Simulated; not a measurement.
# Pb2Rb2Y2Se6, r2SCAN: a self-consistent calculation at fixed positions

Program: an electronic-structure code (development build), plane waves with its own PAW datasets. The cell is a known structure type with other elements put in, then strained and with its atoms displaced. It was generated, and needn't be a real material.

## Input

Lengths are in Å, energies in eV and positions fractional. Keys for the starting density, mixing and convergence are left out.

```yaml
crystal:
  lattice:
    - [4.226498, 0.054513, -0.04958]
    - [2.011009, -7.876782, -0.053128]
    - [0.129122, -0.03935, -10.851099]
  atoms:
    - { symbol: Pb, position: [0.402659, 0.084034, 0.737079] }
    - { symbol: Pb, position: [0.56576, 0.885678, 0.250257] }
    - { symbol: Rb, position: [0.786403, 0.499289, 0.759644] }
    - { symbol: Rb, position: [0.217211, 0.518465, 0.248306] }
    - { symbol: "Y", position: [0.939321, 0.984472, 0.005939] }
    - { symbol: "Y", position: [0.085027, 0.946551, 0.528819] }
    - { symbol: Se, position: [0.337906, 0.236796, 0.959499] }
    - { symbol: Se, position: [0.611157, 0.761548, 0.479175] }
    - { symbol: Se, position: [0.557976, 0.767849, 0.05908] }
    - { symbol: Se, position: [0.283839, 0.236289, 0.540543] }
    - { symbol: Se, position: [0.046019, 0.907438, 0.742348] }
    - { symbol: Se, position: [0.90131, 0.087715, 0.25883] }
kpoints:
  mp_grid: { grid: [5, 3, 2], shift: [0.5, 0.0, 0.0] }
magnetization:
  spin_polarized: false
scf:
  occupations: { method: cold, width: 0.1931 }
  lower_state_search: "off"
hamiltonian:
  pseudopotentials: { kind: paw }
  xc: r2scan
basis:
  ecutwfc: 500
```

## Result

- Free energy: -70994.0535 eV per cell, -5916.1711 eV per atom (its zero depends on the PAW datasets)
- Energy extrapolated to zero smearing: -70994.0452 eV per cell
- Valence electrons: 164
- k-points at the start of the run: 16
- Spin: not polarised

Electrons near each atom are the smooth valence density's integral over a sphere (radii in Å: Pb 1.40, Rb 1.40, Y 1.40, Se 1.40). The spheres may overlap, only waves up to 11 Å⁻¹ are summed, and the values aren't ionic charges.

| Atom | Electrons |
|---|---|
| Pb 1 | 12.48 |
| Pb 2 | 12.48 |
| Rb 3 | 7.44 |
| Rb 4 | 7.44 |
| Y 5 | 8.83 |
| Y 6 | 9.29 |
| Se 7 | 15.10 |
| Se 8 | 15.33 |
| Se 9 | 15.42 |
| Se 10 | 15.21 |
| Se 11 | 15.63 |
| Se 12 | 15.21 |

Long-wave Fourier components of the smooth valence density, as its integral over the cell times exp(-iG·r), in electrons:

| h k l | d, Å | Re | Im |
|---|---|---|---|
| 0 0 1 | 10.849 | -2.94 | 1.60 |
| 0 1 0 | 7.902 | 54.1 | 7.10 |
| 0 1 1 | 6.411 | 11.3 | -0.46 |
| 0 1 -1 | 6.364 | -14.6 | -4.59 |
| 0 0 2 | 5.424 | 1.38 | -10.4 |
| 0 1 2 | 4.488 | -1.90 | -5.98 |
| 0 1 -2 | 4.456 | -16.1 | 5.30 |
| 1 0 0 | 4.108 | -10.7 | -9.63 |
| 1 1 0 | 4.055 | -21.7 | -10.5 |
| 0 2 0 | 3.951 | -10.7 | 6.28 |
| 1 0 1 | 3.869 | 13.4 | 10.9 |
| 1 1 1 | 3.830 | 2.43 | 3.14 |
| 1 0 -1 | 3.815 | -23.6 | -2.88 |
| 1 1 -1 | 3.768 | 4.28 | 9.80 |

This state isn't known to be the ground state.
